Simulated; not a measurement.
# H4Yb2, r2SCAN0: a self-consistent calculation at fixed positions

Program: an electronic-structure code (development build), plane waves with its own PAW datasets. The cell is strained, with displaced atoms. It was generated, and needn't be a real material.

## Input

Lengths are in Å, energies in eV and positions fractional. Keys for the starting density, mixing and convergence are left out.

```yaml
crystal:
  lattice:
    - [-2.566966, 5.312953, 2.715969]
    - [2.639565, 0.035708, 2.717151]
    - [2.650903, 2.686261, 0.024369]
  atoms:
    - { symbol: H, position: [0.130383, 0.374706, 0.24276] }
    - { symbol: H, position: [0.609429, 0.844251, 0.255515] }
    - { symbol: H, position: [0.39127, 0.121198, 0.795805] }
    - { symbol: H, position: [0.87688, 0.644572, 0.73577] }
    - { symbol: Yb, position: [0.989746, 0.9475, 0.010772] }
    - { symbol: Yb, position: [0.508605, 0.493868, 0.00413] }
kpoints:
  mp_grid: { grid: [2, 3, 4], shift: [0, 0, 0] }
magnetization:
  spin_polarized: false
scf:
  occupations: { method: methfessel_paxton, width: 0.2282 }
hamiltonian:
  pseudopotentials: { kind: paw }
  xc: r2scan0
basis:
  ecutwfc: 500
```

## Result

The hybrid ran on the mesh above. Its free energy and density were then corrected to a 3×6×6 mesh, by adding the change that an r2SCAN run showed between the two meshes.

- Free energy: -27668.3824 eV per cell, -4611.3971 eV per atom (its zero depends on the PAW datasets)
- Valence electrons: 52
- k-points at the start of the run: 14
- Spin: not polarised

Electrons near each atom are the smooth valence density's integral over a sphere (radii in Å: H 0.66, Yb 1.40). The spheres may overlap, only waves up to 11 Å⁻¹ are summed, and the values aren't ionic charges.

| Atom | Electrons |
|---|---|
| H 1 | 0.69 |
| H 2 | 0.70 |
| H 3 | 0.69 |
| H 4 | 0.71 |
| Yb 5 | 22.13 |
| Yb 6 | 22.15 |

Long-wave Fourier components of the smooth valence density, as the integral over the cell of the density times exp(-iG·r), in electrons:

| h k l | d, Å | Re | Im |
|---|---|---|---|
| 1 0 0 | 6.114 | -0.18 | 2.51 |
| 0 1 0 | 3.243 | -0.95 | 5.14 |
| 1 0 1 | 3.217 | -0.30 | 1.12 |
| 0 1 1 | 3.206 | -0.39 | 4.16 |
| 1 1 1 | 3.114 | 32.5 | 4.74 |
| 0 0 1 | 3.076 | 33.8 | -1.61 |
| 1 -1 0 | 3.058 | 33.1 | -5.94 |
| 2 0 0 | 3.057 | 33.6 | 0.34 |
| 1 1 0 | 2.704 | 26.9 | 5.71 |
| 2 0 1 | 2.662 | 27.7 | -0.91 |
| 1 -1 -1 | 2.627 | 27.2 | -4.05 |
| 2 1 1 | 2.481 | -0.59 | 6.98 |
| 1 0 -1 | 2.438 | -0.14 | 2.09 |
| 2 -1 0 | 2.409 | 0.07 | -0.61 |

This state isn't known to be the ground state.
